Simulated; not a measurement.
# Mo2C3Er2, PBE: a self-consistent calculation at fixed positions

Program: an electronic-structure code (development build), plane waves with its own PAW datasets. The cell matches entry 1521829 of the Crystallography Open Database, at 0.977 times its volume per atom.

## Input

Lengths are in Å, energies in eV and positions fractional. Keys for the starting density, mixing and convergence are left out.

```yaml
crystal:
  lattice:
    - [0.0, 3.283422, 0.0]
    - [5.735173, -1.641711, 0.0]
    - [2.030199, 0.0, -5.212552]
  atoms:
    - { symbol: Mo, position: [0.1516, 0.3032, 0.6722] }
    - { symbol: Mo, position: [0.8484, 0.6968, 0.3278] }
    - { symbol: C, position: [0.0, 0.0, 0.0] }
    - { symbol: Er, position: [0.3896, 0.7792, 0.8278] }
    - { symbol: Er, position: [0.6104, 0.2208, 0.1722] }
    - { symbol: C, position: [0.7511, 0.5022, 0.7382] }
    - { symbol: C, position: [0.2489, 0.4978, 0.2618] }
kpoints:
  mp_grid: { grid: [6, 4, 4], shift: [0.0, 0.5, 0.5] }
magnetization:
  spin_polarized: false
scf:
  occupations: { method: fermi_dirac }
  lower_state_search: "off"
hamiltonian:
  pseudopotentials: { kind: paw }
  xc: pbe
basis:
  ecutwfc: 420
```

## Result

- Free energy: -34838.5529 eV per cell, -4976.9361 eV per atom (its zero depends on the PAW datasets)
- Energy extrapolated to zero smearing: -34838.0470 eV per cell
- Valence electrons: 84
- k-points at the start of the run: 48
- Spin: not polarised

Electrons near each atom are the smooth valence density's integral over a sphere (radii in Å: Mo 1.40, C 1.06, Er 1.40). The spheres may overlap, only waves up to 11 Å⁻¹ are summed, and the values aren't ionic charges.

| Atom | Electrons |
|---|---|
| Mo 1 | 13.07 |
| Mo 2 | 13.07 |
| C 3 | 3.96 |
| Er 4 | 20.24 |
| Er 5 | 20.24 |
| C 6 | 3.93 |
| C 7 | 3.93 |

Long-wave Fourier components of the smooth valence density, as its integral over the cell times exp(-iG·r), in electrons:

| h k l | d, Å | Re | Im |
|---|---|---|---|
| 0 1 0 | 5.344 | -4.02 | 0.00 |
| 0 0 1 | 5.213 | 10.0 | 0.00 |
| 0 1 1 | 4.675 | -3.51 | 0.00 |
| 0 1 -1 | 3.196 | 20.7 | 0.00 |
| 1 0 0 | 3.139 | -11.1 | 0.00 |
| 1 -1 0 | 3.139 | -11.1 | 0.00 |
| 0 2 1 | 2.831 | -21.7 | 0.00 |
| 1 0 1 | 2.825 | 9.88 | 0.00 |
| 1 -1 -1 | 2.825 | 9.88 | 0.00 |
| 0 1 2 | 2.772 | -27.0 | 0.00 |
| 0 2 0 | 2.672 | -29.3 | 0.00 |
| 0 0 2 | 2.606 | -23.9 | 0.00 |
| 1 0 -1 | 2.571 | -30.9 | 0.00 |
| 1 -1 1 | 2.571 | -30.9 | 0.00 |

This state isn't known to be the ground state.
